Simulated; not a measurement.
# Yb2O2Cl2, PBE: a self-consistent calculation at fixed positions

Program: an electronic-structure code (development build), plane waves with its own PAW datasets. The cell is a known structure type with other elements put in, at an estimated volume. It was generated, and needn't be a real material.

## Input

Lengths are in Å, energies in eV and positions fractional. Keys for the starting density, mixing and convergence are left out.

```yaml
crystal:
  lattice:
    - [3.830767, 0.0, 0.0]
    - [0.0, 3.830767, 0.0]
    - [0.0, 0.0, 6.47491]
  atoms:
    - { symbol: Yb, position: [0.0, 0.5, 0.18] }
    - { symbol: Yb, position: [0.5, 0.0, 0.82] }
    - { symbol: O, position: [0.0, 0.0, 0.0] }
    - { symbol: O, position: [0.5, 0.5, 0.0] }
    - { symbol: Cl, position: [0.0, 0.5, 0.64] }
    - { symbol: Cl, position: [0.5, 0.0, 0.36] }
kpoints:
  mp_grid: { grid: [5, 5, 3], shift: [0.0, 0.0, 0.5] }
magnetization:
  spin_polarized: false
scf:
  occupations: { method: fermi_dirac }
  lower_state_search: "off"
hamiltonian:
  pseudopotentials: { kind: paw }
  xc: pbe
basis:
  ecutwfc: 420
```

## Result

- Free energy: -30893.8630 eV per cell, -5148.9772 eV per atom (its zero depends on the PAW datasets)
- Energy extrapolated to zero smearing: -30893.6278 eV per cell
- Valence electrons: 74
- k-points at the start of the run: 12
- Spin: not polarised

Electrons near each atom are the smooth valence density's integral over a sphere (radii in Å: Yb 1.40, O 0.95, Cl 1.28). The spheres may overlap, only waves up to 11 Å⁻¹ are summed, and the values aren't ionic charges.

| Atom | Electrons |
|---|---|
| Yb 1 | 22.09 |
| Yb 2 | 22.09 |
| O 3 | 5.71 |
| O 4 | 5.71 |
| Cl 5 | 6.29 |
| Cl 6 | 6.29 |

Long-wave Fourier components of the smooth valence density, as the integral over the cell of the density times exp(-iG·r), in electrons:

| h k l | d, Å | Re | Im |
|---|---|---|---|
| 0 0 1 | 6.475 | 22.1 | 0.00 |
| 0 1 1 | 3.297 | 0.00 | 25.0 |
| 0 1 -1 | 3.297 | 0.00 | -25.0 |
| 1 0 1 | 3.297 | 0.00 | -25.0 |
| 1 0 -1 | 3.297 | 0.00 | 25.0 |
| 0 0 2 | 3.237 | -13.7 | 0.00 |
| 1 1 0 | 2.709 | -28.2 | 0.00 |
| 1 -1 0 | 2.709 | -28.2 | 0.00 |
| 1 1 1 | 2.499 | -1.11 | 0.00 |
| 1 1 -1 | 2.499 | -1.11 | 0.00 |
| 1 -1 1 | 2.499 | -1.11 | 0.00 |
| 1 -1 -1 | 2.499 | -1.11 | 0.00 |
| 0 1 2 | 2.473 | 0.00 | 27.1 |
| 0 1 -2 | 2.473 | 0.00 | -27.1 |

This state isn't known to be the ground state.
